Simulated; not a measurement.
# K2Cd2Sb2, PBE: a self-consistent calculation at fixed positions

Program: an electronic-structure code (development build), plane waves with its own PAW datasets. The cell is a known structure type with other elements put in, then strained and with its atoms displaced. It was generated, and needn't be a real material.

## Input

Lengths are in Å, energies in eV and positions fractional. Keys for the starting density, mixing and convergence are left out.

```yaml
crystal:
  lattice:
    - [4.720476, 4.5e-05, -0.033227]
    - [-2.360199, 4.10432, 0.008591]
    - [-0.076847, -0.021426, 10.96513]
  atoms:
    - { symbol: K, position: [0.013162, 0.016642, 0.001771] }
    - { symbol: K, position: [0.976453, 0.008205, 0.501622] }
    - { symbol: Cd, position: [0.344062, 0.675153, 0.746016] }
    - { symbol: Cd, position: [0.675809, 0.327674, 0.254294] }
    - { symbol: Sb, position: [0.328487, 0.663558, 0.245726] }
    - { symbol: Sb, position: [0.68349, 0.360157, 0.760108] }
kpoints:
  mp_grid: { grid: [5, 5, 2], shift: [0.0, 0.0, 0.0] }
magnetization:
  spin_polarized: false
scf:
  occupations: { method: fermi_dirac }
  lower_state_search: "off"
hamiltonian:
  pseudopotentials: { kind: paw }
  xc: pbe
basis:
  ecutwfc: 420
```

## Result

- Free energy: -32555.6331 eV per cell, -5425.9389 eV per atom (its zero depends on the PAW datasets)
- Energy extrapolated to zero smearing: -32555.6262 eV per cell
- Valence electrons: 88
- k-points at the start of the run: 26
- Spin: not polarised

Electrons near each atom are the smooth valence density's integral over a sphere (radii in Å: K 1.40, Cd 1.40, Sb 1.40). The spheres may overlap, only waves up to 11 Å⁻¹ are summed, and the values aren't ionic charges.

| Atom | Electrons |
|---|---|
| K 1 | 7.82 |
| K 2 | 7.81 |
| Cd 3 | 18.82 |
| Cd 4 | 18.82 |
| Sb 5 | 13.21 |
| Sb 6 | 13.20 |

Long-wave Fourier components of the smooth valence density, as the integral over the cell of the density times exp(-iG·r), in electrons:

| h k l | d, Å | Re | Im |
|---|---|---|---|
| 0 0 1 | 10.964 | 0.30 | -0.03 |
| 0 0 2 | 5.482 | -45.6 | 0.68 |
| 0 1 0 | 4.104 | -14.9 | 0.11 |
| 1 -1 0 | 4.092 | -15.0 | 1.90 |
| 1 0 0 | 4.092 | -13.2 | 1.77 |
| 1 0 -1 | 3.851 | -7.35 | -0.14 |
| 0 1 -1 | 3.849 | 9.78 | 0.47 |
| 1 -1 -1 | 3.846 | 7.39 | -3.52 |
| 0 1 1 | 3.839 | -10.2 | -1.62 |
| 1 -1 1 | 3.821 | -7.20 | 0.66 |
| 1 0 1 | 3.816 | 7.44 | -2.01 |
| 0 0 3 | 3.655 | -0.38 | 0.13 |
| 1 0 -2 | 3.302 | 36.4 | -0.37 |
| 1 -1 -2 | 3.295 | 32.3 | 1.27 |

This state isn't known to be the ground state.
